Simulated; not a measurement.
# LuPbF6, r2SCAN: a self-consistent calculation at fixed positions

Program: an electronic-structure code (development build), plane waves with its own PAW datasets. The cell is a known structure type with other elements put in, then strained and with its atoms displaced. It was generated, and needn't be a real material.

## Input

Lengths are in Å, energies in eV and positions fractional. Keys for the starting density, mixing and convergence are left out.

```yaml
crystal:
  lattice:
    - [2.688215, 4.655426, 0.000507]
    - [-2.704602, 4.664888, 0.004555]
    - [-2.702728, 1.560704, 4.773268]
  atoms:
    - { symbol: Lu, position: [0.969806, 0.023471, 0.005583] }
    - { symbol: Pb, position: [0.491324, 0.001056, 0.50303] }
    - { symbol: F, position: [0.226985, 0.878841, 0.711775] }
    - { symbol: F, position: [0.893992, 0.496192, 0.724728] }
    - { symbol: F, position: [0.641555, 0.127748, 0.748022] }
    - { symbol: F, position: [0.749232, 0.133892, 0.274894] }
    - { symbol: F, position: [0.070211, 0.499693, 0.259415] }
    - { symbol: F, position: [0.390028, 0.884803, 0.250996] }
kpoints:
  mp_grid: { grid: [4, 5, 4], shift: [0.5, 0.5, 0.0] }
magnetization:
  spin_polarized: false
scf:
  occupations: { method: fermi_dirac }
  lower_state_search: "off"
hamiltonian:
  pseudopotentials: { kind: paw }
  xc: r2scan
basis:
  ecutwfc: 500
```

## Result

- Free energy: -31529.4163 eV per cell, -3941.1770 eV per atom (its zero depends on the PAW datasets)
- Energy extrapolated to zero smearing: -31529.3623 eV per cell
- Valence electrons: 81
- k-points at the start of the run: 40
- Spin: not polarised

Electrons near each atom are the smooth valence density's integral over a sphere (radii in Å: Lu 1.40, Pb 1.40, F 0.96). The spheres may overlap, only waves up to 11 Å⁻¹ are summed, and the values aren't ionic charges.

| Atom | Electrons |
|---|---|
| Lu 1 | 23.19 |
| Pb 2 | 12.38 |
| F 3 | 6.77 |
| F 4 | 6.78 |
| F 5 | 6.82 |
| F 6 | 6.80 |
| F 7 | 6.75 |
| F 8 | 6.80 |

Long-wave Fourier components of the smooth valence density, as its integral over the cell times exp(-iG·r), in electrons:

| h k l | d, Å | Re | Im |
|---|---|---|---|
| 0 0 1 | 4.770 | 6.35 | -0.69 |
| 0 1 1 | 4.446 | 9.57 | -3.62 |
| 1 0 0 | 4.431 | 12.8 | 5.44 |
| 1 1 0 | 4.430 | 9.18 | -0.60 |
| 0 1 0 | 3.910 | 33.5 | -3.77 |
| 1 1 1 | 3.907 | 29.8 | 3.88 |
| 1 0 -1 | 3.907 | 29.9 | 4.04 |
| 0 1 2 | 2.844 | 22.0 | -2.70 |
| 1 0 1 | 2.837 | 19.8 | 3.66 |
| 1 1 -1 | 2.836 | 21.2 | -0.03 |
| 1 -1 -1 | 2.696 | 11.6 | 5.76 |
| 1 2 1 | 2.696 | 5.65 | -2.16 |
| 2 1 0 | 2.688 | 4.88 | 4.37 |
| 1 1 2 | 2.440 | 6.96 | -0.09 |

This state isn't known to be the ground state.
